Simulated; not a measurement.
# CdPdAu3Li, a composed functional: a self-consistent calculation at fixed positions

Program: an electronic-structure code (development build), plane waves with its own PAW datasets. The cell is a stack of two films. It was generated, and needn't be a real material.

## Input

Lengths are in Å, energies in eV and positions fractional. Keys for the starting density, mixing and convergence are left out.

```yaml
crystal:
  lattice:
    - [3.506205, -0.007067, 0.01208]
    - [-0.007676, 3.759536, 0.00191]
    - [0.027462, 0.003998, 7.824939]
  atoms:
    - { symbol: Cd, position: [0.242996, 0.404722, 0.229843] }
    - { symbol: Pd, position: [0.749204, 0.915656, 0.09833] }
    - { symbol: Au, position: [0.330985, 0.773297, 0.470904] }
    - { symbol: Au, position: [0.466721, 0.209538, 0.819982] }
    - { symbol: Au, position: [0.93462, 0.237395, 0.521373] }
    - { symbol: Li, position: [0.90674, 0.745568, 0.777309] }
kpoints:
  mp_grid: { grid: [5, 5, 3], shift: [0.5, 0.5, 0.5] }
magnetization:
  spin_polarized: false
scf:
  occupations: { method: fermi_dirac, width: 0.0911 }
  lower_state_search: "off"
hamiltonian:
  pseudopotentials: { kind: paw }
  xc: { exchange: pbe, correlation: lyp }
basis:
  ecutwfc: 420
```

## Result

- Free energy: -54828.6186 eV per cell, -9138.1031 eV per atom (its zero depends on the PAW datasets)
- Energy extrapolated to zero smearing: -54828.5954 eV per cell
- Valence electrons: 98
- k-points at the start of the run: 38
- Spin: not polarised

Electrons near each atom are the smooth valence density's integral over a sphere (radii in Å: Cd 1.40, Pd 1.40, Au 1.40, Li 1.40). The spheres may overlap, only waves up to 11 Å⁻¹ are summed, and the values aren't ionic charges.

| Atom | Electrons |
|---|---|
| Cd 1 | 19.08 |
| Pd 2 | 17.23 |
| Au 3 | 18.38 |
| Au 4 | 17.85 |
| Au 5 | 18.32 |
| Li 6 | 3.14 |

Long-wave Fourier components of the smooth valence density, as its integral over the cell times exp(-iG·r), in electrons:

| h k l | d, Å | Re | Im |
|---|---|---|---|
| 0 0 1 | 7.825 | -10.7 | -10.5 |
| 0 0 2 | 3.912 | 5.25 | -4.03 |
| 0 1 0 | 3.760 | 5.61 | -13.2 |
| 1 0 0 | 3.506 | -4.99 | -9.60 |
| 0 1 1 | 3.390 | 15.0 | 7.62 |
| 0 1 -1 | 3.387 | -3.05 | -8.81 |
| 1 0 1 | 3.208 | -18.4 | 5.72 |
| 1 0 -1 | 3.191 | -2.00 | 20.4 |
| 0 1 2 | 2.712 | 17.7 | 9.36 |
| 0 1 -2 | 2.709 | 9.47 | 16.9 |
| 1 0 2 | 2.620 | 21.3 | -0.43 |
| 0 0 3 | 2.608 | -36.1 | -4.06 |
| 1 0 -2 | 2.602 | -3.37 | 22.6 |
| 1 -1 0 | 2.569 | -0.84 | 20.6 |

This state isn't known to be the ground state.
